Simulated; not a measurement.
# Rh3In3Tm3, PBE: a self-consistent calculation at fixed positions

Program: an electronic-structure code (development build), plane waves with its own PAW datasets. The cell matches entry 1534754 of the Crystallography Open Database, at 0.970 times its volume per atom.

## Input

Lengths are in Å, energies in eV and positions fractional. Keys for the starting density, mixing and convergence are left out.

```yaml
crystal:
  lattice:
    - [7.39531794, 0.0, 0.0]
    - [-3.69765897, 6.40453122, 0.0]
    - [0.0, 0.0, 3.76580513]
  atoms:
    - { symbol: Rh, position: [0.0, 0.0, 0.5] }
    - { symbol: In, position: [0.74116, 0.0, 0.0] }
    - { symbol: In, position: [0.25884, 0.25884, 0.0] }
    - { symbol: In, position: [0.0, 0.74116, 0.0] }
    - { symbol: Tm, position: [0.40473, 0.0, 0.5] }
    - { symbol: Tm, position: [0.59527, 0.59527, 0.5] }
    - { symbol: Tm, position: [0.0, 0.40473, 0.5] }
    - { symbol: Rh, position: [0.3333, 0.6667, 0.0] }
    - { symbol: Rh, position: [0.6667, 0.3333, 0.0] }
kpoints:
  mp_grid: { grid: [3, 3, 5], shift: [0.0, 0.0, 0.5] }
magnetization:
  spin_polarized: true
scf:
  occupations: { method: fermi_dirac }
hamiltonian:
  pseudopotentials: { kind: paw }
  xc: pbe
basis:
  ecutwfc: 420
```

## Result

- Free energy: -74742.5509 eV per cell, -8304.7279 eV per atom (its zero depends on the PAW datasets)
- Energy extrapolated to zero smearing: -74742.1875 eV per cell
- Valence electrons: 159
- k-points at the start of the run: 23 (the crystal's symmetry wasn't imposed)
- Spin: collinear
- Total spin moment of the cell: about 4.3 μB

Electrons near each atom are the smooth valence density's integral over a sphere (radii in Å: Rh 1.40, In 1.40, Tm 1.40). The spheres may overlap, only waves up to 11 Å⁻¹ are summed, and the values aren't ionic charges. The spin moments are the program's own, from other spheres that don't overlap.

| Atom | Electrons | Spin moment, μB |
|---|---|---|
| Rh 1 | 16.47 | 0.01 |
| In 2 | 11.72 | 0.00 |
| In 3 | 11.72 | 0.00 |
| In 4 | 11.72 | 0.00 |
| Tm 5 | 20.95 | 1.44 |
| Tm 6 | 20.95 | 1.44 |
| Tm 7 | 20.95 | 1.44 |
| Rh 8 | 16.32 | 0.06 |
| Rh 9 | 16.32 | 0.05 |

Long-wave Fourier components of the smooth valence density, as its integral over the cell times exp(-iG·r), in electrons:

| h k l | d, Å | Re | Im |
|---|---|---|---|
| 1 0 0 | 6.404 | -3.48 | 0.00 |
| 1 -1 0 | 6.404 | -3.50 | 0.00 |
| 0 1 0 | 6.404 | -3.48 | 0.00 |
| 0 0 1 | 3.766 | -13.3 | 0.00 |
| 2 -1 0 | 3.698 | 5.15 | 17.3 |
| 1 1 0 | 3.698 | 5.15 | -17.3 |
| 1 -2 0 | 3.698 | 5.15 | -17.3 |
| 1 0 1 | 3.246 | -5.06 | 0.00 |
| 1 0 -1 | 3.246 | -5.06 | 0.00 |
| 1 -1 1 | 3.246 | -5.07 | 0.00 |
| 1 -1 -1 | 3.246 | -5.07 | 0.00 |
| 0 1 1 | 3.246 | -5.06 | 0.00 |
| 0 1 -1 | 3.246 | -5.06 | 0.00 |
| 2 0 0 | 3.202 | 20.3 | 0.00 |

This state isn't known to be the ground state. An open f shell has many self-consistent states, and a run often ends in a higher one.
